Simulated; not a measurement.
# O7Zn2V2, a composed functional: a self-consistent calculation at fixed positions

Program: an electronic-structure code (development build), plane waves with its own PAW datasets. The cell is strained, with displaced atoms. It was generated, and needn't be a real material.

## Input

Lengths are in Å, energies in eV and positions fractional. Keys for the starting density, mixing and convergence are left out.

```yaml
crystal:
  lattice:
    - [3.56836041, 4.30549715, -0.01633263]
    - [3.50309021, -4.25188207, 0.02799097]
    - [1.60147216, 0.03730159, -4.77465313]
  atoms:
    - { symbol: O, position: [0.4055889, 0.41095841, 0.78773517] }
    - { symbol: O, position: [0.58811015, 0.58193916, 0.20543243] }
    - { symbol: O, position: [0.36821859, 0.07435327, 0.29720259] }
    - { symbol: O, position: [0.9467165, 0.63137136, 0.69918968] }
    - { symbol: O, position: [0.63589378, 0.94090867, 0.71042649] }
    - { symbol: O, position: [0.08312278, 0.37394796, 0.28877326] }
    - { symbol: Zn, position: [0.31331699, 0.685847, 0.49846511] }
    - { symbol: Zn, position: [0.67217903, 0.30614411, 0.51744883] }
    - { symbol: V, position: [0.21788553, 0.2417143, 0.08517043] }
    - { symbol: V, position: [0.77393805, 0.77259903, 0.90348353] }
    - { symbol: O, position: [0.02592367, 0.00503375, 0.00037889] }
kpoints:
  mp_grid: { grid: [4, 4, 4], shift: [0.5, 0.0, 0.5] }
magnetization:
  spin_polarized: false
scf:
  occupations: { method: fermi_dirac, width: 0.0109 }
hamiltonian:
  pseudopotentials: { kind: paw }
  xc: { exchange: { slater: 0.17, rpbe: 0.83 }, correlation: pbe }
basis:
  ecutwfc: 420
```

## Result

- Free energy: -16378.5808 eV per cell, -1488.9619 eV per atom (its zero depends on the PAW datasets)
- Energy extrapolated to zero smearing: -16378.5808 eV per cell
- Valence electrons: 92
- k-points at the start of the run: 32
- Spin: not polarised

Electrons near each atom are the smooth valence density's integral over a sphere (radii in Å: O 0.95, Zn 1.40, V 1.40). The spheres may overlap, only waves up to 11 Å⁻¹ are summed, and the values aren't ionic charges.

| Atom | Electrons |
|---|---|
| O 1 | 5.85 |
| O 2 | 5.76 |
| O 3 | 5.68 |
| O 4 | 5.74 |
| O 5 | 5.78 |
| O 6 | 5.91 |
| Zn 7 | 11.18 |
| Zn 8 | 11.14 |
| V 9 | 15.92 |
| V 10 | 14.86 |
| O 11 | 5.74 |

Long-wave Fourier components of the smooth valence density, as the integral over the cell of the density times exp(-iG·r), in electrons:

| h k l | d, Å | Re | Im |
|---|---|---|---|
| 1 0 0 | 5.308 | -6.26 | -2.33 |
| 0 1 0 | 5.251 | -6.90 | -1.06 |
| 0 0 1 | 4.777 | -0.24 | 1.57 |
| 1 -1 0 | 4.278 | 15.7 | 0.47 |
| 1 0 1 | 4.115 | -4.37 | -0.61 |
| 0 1 1 | 4.053 | -4.58 | 0.10 |
| 1 1 0 | 3.354 | -8.04 | 2.31 |
| 1 1 1 | 3.275 | -38.8 | -1.82 |
| 1 -1 1 | 3.204 | 35.5 | 0.23 |
| 0 1 -1 | 3.173 | 23.4 | -1.04 |
| 1 -1 -1 | 3.171 | 33.3 | 1.98 |
| 1 0 -1 | 3.169 | 27.1 | -0.15 |
| 2 0 0 | 2.654 | -12.3 | -3.76 |
| 2 -1 0 | 2.635 | 12.4 | -0.20 |

This state isn't known to be the ground state.
